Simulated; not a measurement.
# Bi4Pt6S4, r2SCAN: a self-consistent calculation at fixed positions

Program: an electronic-structure code (development build), plane waves with its own PAW datasets. The cell is a known structure type with other elements put in, at an estimated volume, with no exact symmetry. It was generated, and needn't be a real material.

## Input

Lengths are in Å, energies in eV and positions fractional. Keys for the starting density, mixing and convergence are left out.

```yaml
crystal:
  lattice:
    - [-4.32757961, 4.56038502, 4.34478513]
    - [4.21860023, -4.50051754, 4.17593826]
    - [4.25112518, 4.4240631, -4.28491663]
  atoms:
    - { symbol: Bi, position: [0.494946, 0.991941, 0.487474] }
    - { symbol: Bi, position: [0.006244, 0.011876, 0.015284] }
    - { symbol: Bi, position: [0.004319, 0.492331, 0.489377] }
    - { symbol: Bi, position: [0.492963, 0.498507, 0.990603] }
    - { symbol: Pt, position: [0.263944, 0.533246, 0.307489] }
    - { symbol: Pt, position: [0.744922, 0.973446, 0.235122] }
    - { symbol: Pt, position: [0.28753, 0.247679, 0.54521] }
    - { symbol: Pt, position: [0.210607, 0.746608, 0.962136] }
    - { symbol: Pt, position: [0.546945, 0.289819, 0.246897] }
    - { symbol: Pt, position: [0.958729, 0.221848, 0.748461] }
    - { symbol: S, position: [0.936428, 0.508595, 0.998848] }
    - { symbol: S, position: [0.981705, 0.932909, 0.489626] }
    - { symbol: S, position: [0.554404, 0.550746, 0.546528] }
    - { symbol: S, position: [0.496084, 0.010086, 0.962133] }
kpoints:
  mp_grid: { grid: [3, 3, 3], shift: [0.0, 0.0, 0.5] }
magnetization:
  spin_polarized: false
scf:
  occupations: { method: fermi_dirac }
  lower_state_search: "off"
hamiltonian:
  pseudopotentials: { kind: paw }
  xc: r2scan
basis:
  ecutwfc: 500
```

## Result

- Free energy: -128492.1647 eV per cell, -9178.0118 eV per atom (its zero depends on the PAW datasets)
- Energy extrapolated to zero smearing: -128492.0981 eV per cell
- Valence electrons: 192
- k-points at the start of the run: 14
- Spin: not polarised

Electrons near each atom are the smooth valence density's integral over a sphere (radii in Å: Bi 1.40, Pt 1.40, S 1.32). The spheres may overlap, only waves up to 11 Å⁻¹ are summed, and the values aren't ionic charges.

| Atom | Electrons |
|---|---|
| Bi 1 | 12.71 |
| Bi 2 | 12.65 |
| Bi 3 | 12.72 |
| Bi 4 | 12.71 |
| Pt 5 | 16.99 |
| Pt 6 | 16.97 |
| Pt 7 | 16.99 |
| Pt 8 | 17.02 |
| Pt 9 | 17.17 |
| Pt 10 | 16.95 |
| S 11 | 5.32 |
| S 12 | 5.36 |
| S 13 | 5.45 |
| S 14 | 5.56 |

Long-wave Fourier components of the smooth valence density, as its integral over the cell times exp(-iG·r), in electrons:

| h k l | d, Å | Re | Im |
|---|---|---|---|
| 1 0 0 | 6.223 | -1.68 | -19.8 |
| 1 -1 0 | 6.215 | -1.61 | 21.8 |
| 0 1 -1 | 6.140 | -0.28 | 21.8 |
| 0 0 1 | 6.109 | -3.69 | -22.3 |
| 1 0 -1 | 6.083 | -2.38 | -21.2 |
| 0 1 0 | 5.930 | -1.31 | -22.3 |
| 1 -1 1 | 4.491 | 2.46 | -4.01 |
| 1 1 -1 | 4.259 | 3.10 | -0.67 |
| 1 -1 -1 | 4.233 | 1.02 | -5.56 |
| 2 -1 0 | 3.652 | -10.4 | 24.4 |
| 1 -2 1 | 3.585 | -9.94 | -23.9 |
| 0 1 -2 | 3.576 | 11.9 | 32.0 |
| 1 0 1 | 3.575 | 12.5 | 27.2 |
| 2 0 -1 | 3.560 | 14.7 | -26.8 |

This state isn't known to be the ground state.
